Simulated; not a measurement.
# C6Sc2Al6, r2SCAN: a self-consistent calculation at fixed positions

Program: an electronic-structure code (development build), plane waves with its own PAW datasets. The cell is strained, with displaced atoms. It was generated, and needn't be a real material.

## Input

Lengths are in Å, energies in eV and positions fractional. Keys for the starting density, mixing and convergence are left out.

```yaml
crystal:
  lattice:
    - [3.29898, 0.059671, -0.066091]
    - [-1.597813, 2.919404, 0.105022]
    - [-0.330473, 0.41558, 17.310308]
  atoms:
    - { symbol: C, position: [0.350337, 0.660168, 0.246267] }
    - { symbol: C, position: [0.583103, 0.319482, 0.743605] }
    - { symbol: C, position: [0.305849, 0.674842, 0.589589] }
    - { symbol: C, position: [0.709526, 0.319211, 0.083887] }
    - { symbol: C, position: [0.334038, 0.665915, 0.918697] }
    - { symbol: C, position: [0.708856, 0.382625, 0.415914] }
    - { symbol: Sc, position: [0.02167, 0.979703, 0.002169] }
    - { symbol: Sc, position: [0.010726, 0.966386, 0.501518] }
    - { symbol: Al, position: [0.356544, 0.739907, 0.133883] }
    - { symbol: Al, position: [0.677605, 0.374405, 0.62293] }
    - { symbol: Al, position: [0.302194, 0.586654, 0.373711] }
    - { symbol: Al, position: [0.661045, 0.30332, 0.868591] }
    - { symbol: Al, position: [0.304319, 0.658981, 0.754658] }
    - { symbol: Al, position: [0.618759, 0.316223, 0.249371] }
kpoints:
  mp_grid: { grid: [6, 6, 1], shift: [0.5, 0.5, 0.5] }
magnetization:
  spin_polarized: false
scf:
  occupations: { method: fermi_dirac }
  lower_state_search: "off"
hamiltonian:
  pseudopotentials: { kind: paw }
  xc: r2scan
basis:
  ecutwfc: 500
```

## Result

- Free energy: -9037.3158 eV per cell, -645.5226 eV per atom (its zero depends on the PAW datasets)
- Energy extrapolated to zero smearing: -9037.3067 eV per cell
- Valence electrons: 64
- k-points at the start of the run: 18
- Spin: not polarised

Electrons near each atom are the smooth valence density's integral over a sphere (radii in Å: C 1.06, Sc 1.40, Al 1.40). The spheres may overlap, only waves up to 11 Å⁻¹ are summed, and the values aren't ionic charges.

| Atom | Electrons |
|---|---|
| C 1 | 4.20 |
| C 2 | 4.12 |
| C 3 | 3.97 |
| C 4 | 3.87 |
| C 5 | 3.83 |
| C 6 | 3.95 |
| Sc 7 | 9.72 |
| Sc 8 | 9.79 |
| Al 9 | 2.89 |
| Al 10 | 2.90 |
| Al 11 | 2.86 |
| Al 12 | 2.59 |
| Al 13 | 3.01 |
| Al 14 | 3.08 |

Long-wave Fourier components of the smooth valence density, as its integral over the cell times exp(-iG·r), in electrons:

| h k l | d, Å | Re | Im |
|---|---|---|---|
| 0 0 1 | 17.284 | -0.06 | -0.05 |
| 0 0 2 | 8.642 | 14.6 | -1.03 |
| 0 0 3 | 5.761 | 0.18 | 0.00 |
| 0 0 4 | 4.321 | 13.3 | 0.31 |
| 0 0 5 | 3.457 | 0.57 | -0.34 |
| 0 1 0 | 2.945 | 3.17 | 2.31 |
| 0 1 1 | 2.927 | 1.56 | -0.43 |
| 1 0 0 | 2.922 | 3.96 | -1.80 |
| 1 0 -1 | 2.887 | -1.54 | 0.57 |
| 0 0 6 | 2.881 | -3.15 | -1.04 |
| 0 1 -1 | 2.880 | 0.57 | -1.24 |
| 1 0 1 | 2.876 | 0.60 | -1.34 |
| 1 -1 0 | 2.832 | 3.81 | -3.28 |
| 0 1 2 | 2.831 | 12.0 | 1.27 |

This state isn't known to be the ground state.
